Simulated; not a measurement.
# Sb4Pd2Nd2, r2SCAN +U: a self-consistent calculation at fixed positions

Program: an electronic-structure code (development build), plane waves with its own PAW datasets. The cell is strained, with displaced atoms. It was generated, and needn't be a real material.

## Input

Lengths are in Å, energies in eV and positions fractional. Keys for the starting density, mixing and convergence are left out.

```yaml
crystal:
  lattice:
    - [4.607975, -0.031184, -0.131483]
    - [-0.031184, 4.608163, 0.077358]
    - [-0.287347, 0.169061, 9.621677]
  atoms:
    - { symbol: Sb, position: [0.75713, 0.234384, 0.505218] }
    - { symbol: Sb, position: [0.248414, 0.75309, 0.498648] }
    - { symbol: Pd, position: [0.750461, 0.238865, 0.000956], spin: 1.0 }
    - { symbol: Pd, position: [0.247746, 0.759883, 0.002085], spin: 1.0 }
    - { symbol: Nd, position: [0.260152, 0.244863, 0.254165], spin: 3.0 }
    - { symbol: Nd, position: [0.765348, 0.762898, 0.751117], spin: 3.0 }
    - { symbol: Sb, position: [0.264403, 0.270002, 0.654235] }
    - { symbol: Sb, position: [0.74447, 0.749691, 0.337809] }
kpoints:
  mp_grid: { grid: [4, 4, 2], shift: [0.0, 0.0, 0.0] }
magnetization:
  spin_polarized: true
scf:
  occupations: { method: fermi_dirac }
hamiltonian:
  pseudopotentials: { kind: paw }
  xc: r2scan
  hubbard:
    projectors: all-electron-ortho-atomic
    sites: [{ species: Nd, l: f, u_eff: 7.21 }]
basis:
  ecutwfc: 500
```

## Result

- Free energy: -54654.9251 eV per cell, -6831.8656 eV per atom (its zero depends on the PAW datasets)
- Energy extrapolated to zero smearing: -54654.8256 eV per cell
- Valence electrons: 124
- k-points at the start of the run: 20
- Spin: collinear
- Total spin moment of the cell: about 7.0 μB

Electrons near each atom are the smooth valence density's integral over a sphere (radii in Å: Sb 1.40, Pd 1.40, Nd 1.40). The spheres may overlap, only waves up to 11 Å⁻¹ are summed, and the values aren't ionic charges. The spin moments are the program's own, from other spheres that don't overlap.

| Atom | Electrons | Spin moment, μB |
|---|---|---|
| Sb 1 | 13.45 | 0.01 |
| Sb 2 | 13.46 | 0.02 |
| Pd 3 | 17.02 | -0.01 |
| Pd 4 | 17.02 | -0.01 |
| Nd 5 | 11.43 | 3.16 |
| Nd 6 | 11.42 | 3.15 |
| Sb 7 | 13.37 | 0.02 |
| Sb 8 | 13.31 | 0.02 |

Long-wave Fourier components of the smooth valence density, as its integral over the cell times exp(-iG·r), in electrons:

| h k l | d, Å | Re | Im |
|---|---|---|---|
| 0 0 1 | 9.605 | -9.21 | -0.37 |
| 0 0 2 | 4.803 | 24.7 | -0.98 |
| 0 1 0 | 4.606 | 2.96 | 0.14 |
| 1 0 0 | 4.602 | -0.25 | 0.02 |
| 1 0 -1 | 4.247 | 0.41 | -0.22 |
| 0 1 1 | 4.209 | 2.51 | -0.01 |
| 0 1 -1 | 4.099 | 0.08 | 1.32 |
| 1 0 1 | 4.059 | 0.72 | 1.67 |
| 1 0 -2 | 3.423 | 17.8 | -1.38 |
| 0 1 2 | 3.382 | -15.4 | 0.19 |
| 1 -1 0 | 3.275 | -10.4 | 0.88 |
| 0 1 -2 | 3.269 | 19.9 | -1.83 |
| 1 1 0 | 3.236 | 10.9 | 3.83 |
| 1 0 2 | 3.230 | -15.1 | -0.46 |

This state isn't known to be the ground state. An open f shell has many self-consistent states, and a run often ends in a higher one.
